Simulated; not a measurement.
# Lu2I2O2As3Sc3, r2SCAN: a self-consistent calculation at fixed positions

Program: an electronic-structure code (development build), plane waves with its own PAW datasets. The cell is a stack of two films. It was generated, and needn't be a real material.

## Input

Lengths are in Å, energies in eV and positions fractional. Keys for the starting density, mixing and convergence are left out.

```yaml
crystal:
  lattice:
    - [3.735561, 0.143745, -0.021768]
    - [-0.143745, -3.649168, -0.067652]
    - [-0.101624, 0.315832, 17.470565]
  atoms:
    - { symbol: Lu, position: [0.692949, 0.118422, 0.195786] }
    - { symbol: Lu, position: [0.135566, 0.644649, 0.318632] }
    - { symbol: I, position: [0.164665, 0.617441, 0.091589] }
    - { symbol: I, position: [0.681997, 0.103023, 0.416169] }
    - { symbol: O, position: [0.135901, 0.091593, 0.255297] }
    - { symbol: O, position: [0.667589, 0.62361, 0.256617] }
    - { symbol: As, position: [0.029407, 0.163861, 0.599743] }
    - { symbol: As, position: [0.509848, 0.65899, 0.750388] }
    - { symbol: As, position: [0.994739, 0.186648, 0.897825] }
    - { symbol: Sc, position: [0.527509, 0.724479, 0.59194] }
    - { symbol: Sc, position: [0.03624, 0.161572, 0.740385] }
    - { symbol: Sc, position: [0.523968, 0.694993, 0.91023] }
kpoints:
  mp_grid: { grid: [5, 5, 1], shift: [0.5, 0.0, 0.0] }
magnetization:
  spin_polarized: false
scf:
  occupations: { method: fermi_dirac }
  lower_state_search: "off"
hamiltonian:
  pseudopotentials: { kind: paw }
  xc: r2scan
basis:
  ecutwfc: 500
```

## Result

- Free energy: -66713.3284 eV per cell, -5559.4440 eV per atom (its zero depends on the PAW datasets)
- Energy extrapolated to zero smearing: -66713.3060 eV per cell
- Valence electrons: 174
- k-points at the start of the run: 13
- Spin: not polarised

Electrons near each atom are the smooth valence density's integral over a sphere (radii in Å: Lu 1.40, I 1.40, O 0.95, As 1.40, Sc 1.40). The spheres may overlap, only waves up to 11 Å⁻¹ are summed, and the values aren't ionic charges.

| Atom | Electrons |
|---|---|
| Lu 1 | 23.37 |
| Lu 2 | 23.35 |
| I 3 | 15.24 |
| I 4 | 15.26 |
| O 5 | 5.93 |
| O 6 | 5.91 |
| As 7 | 14.56 |
| As 8 | 14.46 |
| As 9 | 14.41 |
| Sc 10 | 9.70 |
| Sc 11 | 9.84 |
| Sc 12 | 9.63 |

Long-wave Fourier components of the smooth valence density, as its integral over the cell times exp(-iG·r), in electrons:

| h k l | d, Å | Re | Im |
|---|---|---|---|
| 0 0 1 | 17.460 | -3.59 | -20.1 |
| 0 0 2 | 8.730 | -38.5 | 2.09 |
| 0 0 3 | 5.820 | 2.93 | 21.1 |
| 0 0 4 | 4.365 | -14.5 | 1.22 |
| 1 0 0 | 3.727 | 12.1 | 4.35 |
| 1 0 -1 | 3.655 | -3.60 | 1.42 |
| 0 1 0 | 3.639 | 8.12 | 0.74 |
| 1 0 1 | 3.634 | 6.22 | -9.22 |
| 0 1 -1 | 3.589 | -12.4 | 3.07 |
| 0 1 1 | 3.536 | -4.22 | 0.35 |
| 0 0 5 | 3.492 | -1.78 | 15.9 |
| 1 0 -2 | 3.445 | 0.40 | -5.98 |
| 1 0 2 | 3.411 | 2.72 | 0.88 |
| 0 1 -2 | 3.404 | 6.96 | 0.09 |

This state isn't known to be the ground state.
